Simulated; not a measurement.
# Dy2O8Nb2, PBE: a self-consistent calculation at fixed positions

Program: an electronic-structure code (development build), plane waves with its own PAW datasets. The cell is a known structure type with other elements put in, then strained and with its atoms displaced. It was generated, and needn't be a real material.

## Input

Lengths are in Å, energies in eV and positions fractional. Keys for the starting density, mixing and convergence are left out.

```yaml
crystal:
  lattice:
    - [-0.340086, -0.043379, 5.096924]
    - [5.430587, 0.114587, 0.022091]
    - [2.663896, 5.568063, 2.519833]
  atoms:
    - { symbol: Dy, position: [0.615266, 0.39805, 0.244586] }
    - { symbol: Dy, position: [0.393237, 0.640372, 0.740268] }
    - { symbol: O, position: [0.979219, 0.217589, 0.085577] }
    - { symbol: O, position: [0.42835, 0.747052, 0.057781] }
    - { symbol: O, position: [0.999249, 0.776134, 0.923226] }
    - { symbol: O, position: [0.564902, 0.268958, 0.945895] }
    - { symbol: O, position: [0.265742, 0.913226, 0.431505] }
    - { symbol: O, position: [0.777942, 0.656024, 0.410208] }
    - { symbol: O, position: [0.743723, 0.072622, 0.567305] }
    - { symbol: O, position: [0.213433, 0.363372, 0.565542] }
    - { symbol: Nb, position: [0.132977, 0.88636, 0.223715] }
    - { symbol: Nb, position: [0.84178, 0.118877, 0.781151] }
kpoints:
  mp_grid: { grid: [4, 4, 3], shift: [0.0, 0.0, 0.0] }
magnetization:
  spin_polarized: false
scf:
  occupations: { method: fermi_dirac }
  lower_state_search: "off"
hamiltonian:
  pseudopotentials: { kind: paw }
  xc: pbe
basis:
  ecutwfc: 420
```

## Result

- Free energy: -34862.3447 eV per cell, -2905.1954 eV per atom (its zero depends on the PAW datasets)
- Energy extrapolated to zero smearing: -34861.5443 eV per cell
- Valence electrons: 114
- k-points at the start of the run: 26
- Spin: not polarised

Electrons near each atom are the smooth valence density's integral over a sphere (radii in Å: Dy 1.40, O 0.95, Nb 1.40). The spheres may overlap, only waves up to 11 Å⁻¹ are summed, and the values aren't ionic charges.

| Atom | Electrons |
|---|---|
| Dy 1 | 17.86 |
| Dy 2 | 17.82 |
| O 3 | 5.68 |
| O 4 | 5.76 |
| O 5 | 5.68 |
| O 6 | 5.75 |
| O 7 | 5.79 |
| O 8 | 5.80 |
| O 9 | 5.80 |
| O 10 | 5.70 |
| Nb 11 | 12.38 |
| Nb 12 | 12.20 |

Long-wave Fourier components of the smooth valence density, as its integral over the cell times exp(-iG·r), in electrons:

| h k l | d, Å | Re | Im |
|---|---|---|---|
| 0 0 1 | 5.528 | 3.44 | -1.27 |
| 0 1 1 | 4.946 | -3.82 | 0.79 |
| 0 1 0 | 4.786 | -4.71 | 3.47 |
| 1 0 0 | 4.655 | -10.5 | 2.12 |
| 1 0 1 | 4.604 | 6.46 | 0.38 |
| 1 -1 0 | 3.833 | 0.90 | 1.00 |
| 1 1 1 | 3.602 | -1.47 | -0.26 |
| 1 -1 -1 | 3.211 | 35.8 | 1.31 |
| 0 1 2 | 3.108 | 4.08 | -1.12 |
| 1 -1 1 | 3.092 | -40.8 | -6.09 |
| 1 1 2 | 3.042 | -39.5 | 0.81 |
| 1 0 -1 | 3.007 | -4.51 | 2.99 |
| 1 1 0 | 2.994 | 40.1 | -2.49 |
| 0 1 -1 | 2.990 | 4.87 | -3.07 |

This state isn't known to be the ground state.
